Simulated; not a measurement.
# CrK3P8, r2SCAN: a self-consistent calculation at fixed positions

Program: an electronic-structure code (development build), plane waves with its own PAW datasets. The cell is disordered. It was generated, and needn't be a real material.

## Input

Lengths are in Å, energies in eV and positions fractional. Keys for the starting density, mixing and convergence are left out.

```yaml
crystal:
  lattice:
    - [7.17951, 0.413155, -0.209353]
    - [-0.676907, 7.195217, 0.311601]
    - [0.458252, 1.268272, 5.248412]
  atoms:
    - { symbol: Cr, position: [0.323318, 0.854312, 0.928631] }
    - { symbol: K, position: [0.836052, 0.428934, 0.932903] }
    - { symbol: K, position: [0.325308, 0.472132, 0.724901] }
    - { symbol: K, position: [0.639489, 0.142138, 0.555598] }
    - { symbol: P, position: [0.493321, 0.549692, 0.181243] }
    - { symbol: P, position: [0.85194, 0.801231, 0.519895] }
    - { symbol: P, position: [0.50535, 0.827663, 0.337421] }
    - { symbol: P, position: [0.014101, 0.078613, 0.831633] }
    - { symbol: P, position: [0.980919, 0.758668, 0.121813] }
    - { symbol: P, position: [0.355447, 0.12352, 0.171776] }
    - { symbol: P, position: [0.186438, 0.861451, 0.488834] }
    - { symbol: P, position: [0.040672, 0.158778, 0.33526] }
kpoints:
  mp_grid: { grid: [3, 3, 4], shift: [0.5, 0.5, 0.5] }
magnetization:
  spin_polarized: false
scf:
  occupations: { method: fermi_dirac, width: 0.0219 }
  lower_state_search: "off"
hamiltonian:
  pseudopotentials: { kind: paw }
  xc: r2scan
basis:
  ecutwfc: 500
```

## Result

- Free energy: -14078.5419 eV per cell, -1173.2118 eV per atom (its zero depends on the PAW datasets)
- Energy extrapolated to zero smearing: -14078.5347 eV per cell
- Valence electrons: 81
- k-points at the start of the run: 18
- Spin: not polarised

Electrons near each atom are the smooth valence density's integral over a sphere (radii in Å: Cr 1.40, K 1.40, P 1.39). The spheres may overlap, only waves up to 11 Å⁻¹ are summed, and the values aren't ionic charges.

| Atom | Electrons |
|---|---|
| Cr 1 | 13.06 |
| K 2 | 7.93 |
| K 3 | 7.93 |
| K 4 | 7.93 |
| P 5 | 4.35 |
| P 6 | 4.37 |
| P 7 | 4.51 |
| P 8 | 4.31 |
| P 9 | 4.36 |
| P 10 | 4.49 |
| P 11 | 4.63 |
| P 12 | 4.38 |

Long-wave Fourier components of the smooth valence density, as its integral over the cell times exp(-iG·r), in electrons:

| h k l | d, Å | Re | Im |
|---|---|---|---|
| 1 0 0 | 7.165 | -4.79 | -10.5 |
| 0 1 0 | 6.960 | 8.93 | 7.25 |
| 0 0 1 | 5.205 | 6.47 | 5.77 |
| 1 -1 0 | 5.144 | -9.82 | -3.64 |
| 1 1 0 | 4.853 | 11.1 | -8.28 |
| 0 1 1 | 4.842 | -3.21 | 1.97 |
| 1 0 1 | 4.387 | 4.95 | -7.99 |
| 1 1 1 | 4.081 | -1.09 | -13.1 |
| 1 0 -1 | 4.055 | -1.79 | -7.98 |
| 1 -1 -1 | 3.946 | -4.80 | -0.82 |
| 0 1 -1 | 3.715 | -6.24 | 9.52 |
| 2 0 0 | 3.582 | -4.88 | 14.6 |
| 0 2 0 | 3.480 | 1.54 | 8.41 |
| 1 -1 1 | 3.426 | -10.4 | -11.8 |

This state isn't known to be the ground state.
